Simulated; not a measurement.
# Y2Ni4P8, a composed functional +U: a self-consistent calculation at fixed positions

Program: an electronic-structure code (development build), plane waves with its own PAW datasets. The cell is a known structure type with other elements put in, then strained and with its atoms displaced. It was generated, and needn't be a real material.

## Input

Lengths are in Å, energies in eV and positions fractional. Keys for the starting density, mixing and convergence are left out.

```yaml
crystal:
  lattice:
    - [-4.999778, 0.000278, 0.004362]
    - [2.491926, -0.00301, 9.099252]
    - [2.499634, 4.592713, -0.003629]
  atoms:
    - { symbol: "Y", position: [0.656174, 0.255408, 0.228637] }
    - { symbol: "Y", position: [0.368446, 0.755148, 0.738905] }
    - { symbol: Ni, position: [0.951169, 0.025689, 0.175735] }
    - { symbol: Ni, position: [0.267947, 0.499261, 0.266704] }
    - { symbol: Ni, position: [0.95194, 0.006636, 0.69462] }
    - { symbol: Ni, position: [0.758685, 0.513777, 0.713353] }
    - { symbol: P, position: [0.26681, 0.136924, 0.551371] }
    - { symbol: P, position: [0.824908, 0.156634, 0.888846] }
    - { symbol: P, position: [0.035047, 0.32824, 0.830908] }
    - { symbol: P, position: [0.27826, 0.373646, 0.648557] }
    - { symbol: P, position: [0.638781, 0.834512, 0.354214] }
    - { symbol: P, position: [0.153613, 0.854625, 0.058969] }
    - { symbol: P, position: [0.902155, 0.608584, 0.143546] }
    - { symbol: P, position: [0.673517, 0.665251, 0.342795] }
kpoints:
  mp_grid: { grid: [4, 2, 4], shift: [0.0, 0.5, 0.5] }
magnetization:
  spin_polarized: false
scf:
  occupations: { method: fermi_dirac, width: 0.0441 }
  lower_state_search: "off"
hamiltonian:
  pseudopotentials: { kind: paw }
  xc: { exchange: r2scan, correlation: pbe }
  hubbard:
    projectors: all-electron-ortho-atomic
    sites: [{ species: Ni, l: d, u_eff: 3.05 }]
basis:
  ecutwfc: 500
```

## Result

- Free energy: -37165.0617 eV per cell, -2654.6473 eV per atom (its zero depends on the PAW datasets)
- Energy extrapolated to zero smearing: -37165.0447 eV per cell
- Valence electrons: 134
- k-points at the start of the run: 16
- Spin: not polarised

Electrons near each atom are the smooth valence density's integral over a sphere (radii in Å: Y 1.40, Ni 1.38, P 1.39). The spheres may overlap, only waves up to 11 Å⁻¹ are summed, and the values aren't ionic charges.

| Atom | Electrons |
|---|---|
| Y 1 | 8.86 |
| Y 2 | 8.79 |
| Ni 3 | 18.79 |
| Ni 4 | 18.36 |
| Ni 5 | 18.41 |
| Ni 6 | 18.15 |
| P 7 | 5.21 |
| P 8 | 6.67 |
| P 9 | 6.09 |
| P 10 | 5.56 |
| P 11 | 5.83 |
| P 12 | 4.91 |
| P 13 | 5.16 |
| P 14 | 6.24 |

Eigenvalues of the Hubbard occupation matrices (for one spin):

- Ni 3 3d: 0.86 0.88 0.91 0.94 0.94
- Ni 4 3d: 0.83 0.89 0.91 0.93 0.95
- Ni 5 3d: 0.86 0.86 0.91 0.94 0.94
- Ni 6 3d: 0.84 0.89 0.91 0.93 0.95

Long-wave Fourier components of the smooth valence density, as its integral over the cell times exp(-iG·r), in electrons:

| h k l | d, Å | Re | Im |
|---|---|---|---|
| 0 1 0 | 9.101 | -0.79 | -2.29 |
| 0 0 1 | 4.593 | -2.75 | 0.04 |
| 0 2 0 | 4.551 | 40.3 | -8.30 |
| 1 0 -1 | 4.271 | 22.5 | -3.55 |
| 1 0 0 | 4.270 | 24.4 | 10.5 |
| 1 -1 0 | 4.268 | 24.2 | 14.7 |
| 1 -1 -1 | 4.267 | -25.2 | 1.75 |
| 0 1 -1 | 4.101 | 11.1 | -3.79 |
| 0 1 1 | 4.099 | 2.59 | -0.33 |
| 1 1 -1 | 3.560 | -23.7 | 4.65 |
| 1 1 0 | 3.560 | 31.8 | 1.41 |
| 1 -2 0 | 3.555 | 23.3 | 13.0 |
| 1 -2 -1 | 3.554 | 29.3 | 0.74 |
| 0 2 -1 | 3.234 | -1.02 | -1.10 |

This state isn't known to be the ground state.
